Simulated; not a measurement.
# Cd2Hg2S4Cs2, a composed functional: a self-consistent calculation at fixed positions

Program: an electronic-structure code (development build), plane waves with its own PAW datasets. The cell is a known structure type with other elements put in, then strained and with its atoms displaced. It was generated, and needn't be a real material.

## Input

Lengths are in Å, energies in eV and positions fractional. Keys for the starting density, mixing and convergence are left out.

```yaml
crystal:
  lattice:
    - [6.778369, -0.115049, -0.052798]
    - [3.511996, -7.347704, 0.293591]
    - [0.048416, 0.274884, -6.125438]
  atoms:
    - { symbol: Cd, position: [0.702068, 0.005014, 0.472084] }
    - { symbol: Cd, position: [0.235608, 0.999921, 0.530142] }
    - { symbol: Hg, position: [0.486091, 0.990563, 0.963568] }
    - { symbol: Hg, position: [0.973566, 0.024421, 0.973002] }
    - { symbol: S, position: [0.591012, 0.76356, 0.713659] }
    - { symbol: S, position: [0.911821, 0.226741, 0.721161] }
    - { symbol: S, position: [0.431279, 0.223653, 0.277523] }
    - { symbol: S, position: [0.055919, 0.802206, 0.305497] }
    - { symbol: Cs, position: [0.235707, 0.538272, 0.768118] }
    - { symbol: Cs, position: [0.703881, 0.526885, 0.253074] }
kpoints:
  mp_grid: { grid: [3, 3, 3], shift: [0.5, 0.0, 0.5] }
magnetization:
  spin_polarized: false
scf:
  occupations: { method: fermi_dirac }
  lower_state_search: "off"
hamiltonian:
  pseudopotentials: { kind: paw }
  xc:
    exchange: { pbe: { weight: 1.0, kappa: 1.154, mu: 0.2222 } }
    correlation: pbe
basis:
  ecutwfc: 420
```

## Result

- Free energy: -59157.4316 eV per cell, -5915.7432 eV per atom (its zero depends on the PAW datasets)
- Energy extrapolated to zero smearing: -59157.3319 eV per cell
- Valence electrons: 122
- k-points at the start of the run: 14
- Spin: not polarised

Electrons near each atom are the smooth valence density's integral over a sphere (radii in Å: Cd 1.40, Hg 1.40, S 1.32, Cs 1.40). The spheres may overlap, only waves up to 11 Å⁻¹ are summed, and the values aren't ionic charges.

| Atom | Electrons |
|---|---|
| Cd 1 | 18.85 |
| Cd 2 | 18.75 |
| Hg 3 | 18.79 |
| Hg 4 | 18.71 |
| S 5 | 5.53 |
| S 6 | 5.48 |
| S 7 | 5.33 |
| S 8 | 5.30 |
| Cs 9 | 6.70 |
| Cs 10 | 6.70 |

Long-wave Fourier components of the smooth valence density, as its integral over the cell times exp(-iG·r), in electrons:

| h k l | d, Å | Re | Im |
|---|---|---|---|
| 0 1 0 | 7.265 | 62.9 | 0.47 |
| 1 1 0 | 6.224 | -0.57 | -2.65 |
| 0 0 1 | 6.107 | -4.70 | 7.32 |
| 1 0 0 | 6.060 | -4.82 | 1.88 |
| 0 1 -1 | 4.894 | -1.86 | -7.50 |
| 0 1 1 | 4.482 | -3.07 | 3.83 |
| 1 0 1 | 4.420 | 11.1 | 3.30 |
| 1 1 -1 | 4.407 | -6.08 | -1.60 |
| 1 1 1 | 4.313 | 11.9 | -0.99 |
| 1 0 -1 | 4.191 | -4.97 | -1.10 |
| 1 2 0 | 4.007 | -2.62 | -4.71 |
| 1 -1 0 | 3.877 | -2.71 | 2.99 |
| 0 2 0 | 3.633 | 52.4 | -6.23 |
| 1 2 -1 | 3.451 | -20.5 | -3.17 |

This state isn't known to be the ground state.
